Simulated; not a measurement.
# Br6Cl2, PBEsol: a self-consistent calculation at fixed positions

Program: an electronic-structure code (development build), plane waves with its own PAW datasets. The cell is a known structure type with other elements put in, at an estimated volume. It was generated, and needn't be a real material.

## Input

Lengths are in Å, energies in eV and positions fractional. Keys for the starting density, mixing and convergence are left out.

```yaml
crystal:
  lattice:
    - [3.544392, 6.125554, 0.0]
    - [3.544392, -6.125554, 0.0]
    - [2.365252, 0.0, -6.266078]
  atoms:
    - { symbol: Br, position: [0.224, 0.224, 0.798] }
    - { symbol: Br, position: [0.776, 0.776, 0.202] }
    - { symbol: Br, position: [0.962, 0.6, 0.736] }
    - { symbol: Br, position: [0.4, 0.038, 0.264] }
    - { symbol: Br, position: [0.038, 0.4, 0.264] }
    - { symbol: Br, position: [0.6, 0.962, 0.736] }
    - { symbol: Cl, position: [0.175, 0.825, 0.0] }
    - { symbol: Cl, position: [0.825, 0.175, 0.0] }
kpoints:
  mp_grid: { grid: [3, 3, 3], shift: [0.0, 0.0, 0.5] }
magnetization:
  spin_polarized: false
scf:
  occupations: { method: fermi_dirac }
  lower_state_search: "off"
hamiltonian:
  pseudopotentials: { kind: paw }
  xc: pbesol
basis:
  ecutwfc: 420
```

## Result

- Free energy: -18535.4072 eV per cell, -2316.9259 eV per atom (its zero depends on the PAW datasets)
- Energy extrapolated to zero smearing: -18535.1615 eV per cell
- Valence electrons: 56
- k-points at the start of the run: 10
- Spin: not polarised

Electrons near each atom are the smooth valence density's integral over a sphere (radii in Å: Br 1.40, Cl 1.28). The spheres may overlap, only waves up to 11 Å⁻¹ are summed, and the values aren't ionic charges.

| Atom | Electrons |
|---|---|
| Br 1 | 5.81 |
| Br 2 | 5.81 |
| Br 3 | 5.79 |
| Br 4 | 5.79 |
| Br 5 | 5.79 |
| Br 6 | 5.79 |
| Cl 7 | 5.91 |
| Cl 8 | 5.91 |

Long-wave Fourier components of the smooth valence density, as its integral over the cell times exp(-iG·r), in electrons:

| h k l | d, Å | Re | Im |
|---|---|---|---|
| 0 0 1 | 6.266 | 13.0 | 0.00 |
| 1 -1 0 | 6.126 | -9.97 | 0.00 |
| 0 1 0 | 5.832 | 8.65 | 0.00 |
| 1 0 0 | 5.832 | 8.65 | 0.00 |
| 0 1 1 | 5.139 | 6.38 | 0.00 |
| 1 0 1 | 5.139 | 6.38 | 0.00 |
| 1 -1 1 | 4.380 | -1.91 | 0.00 |
| 1 -1 -1 | 4.380 | -1.91 | 0.00 |
| 0 1 -1 | 3.730 | 3.21 | 0.00 |
| 1 0 -1 | 3.730 | 3.21 | 0.00 |
| 1 1 1 | 3.483 | 3.98 | 0.00 |
| 1 -2 0 | 3.477 | -9.28 | 0.00 |
| 2 -1 0 | 3.477 | -9.28 | 0.00 |
| 1 1 0 | 3.316 | -10.7 | 0.00 |

This state isn't known to be the ground state.
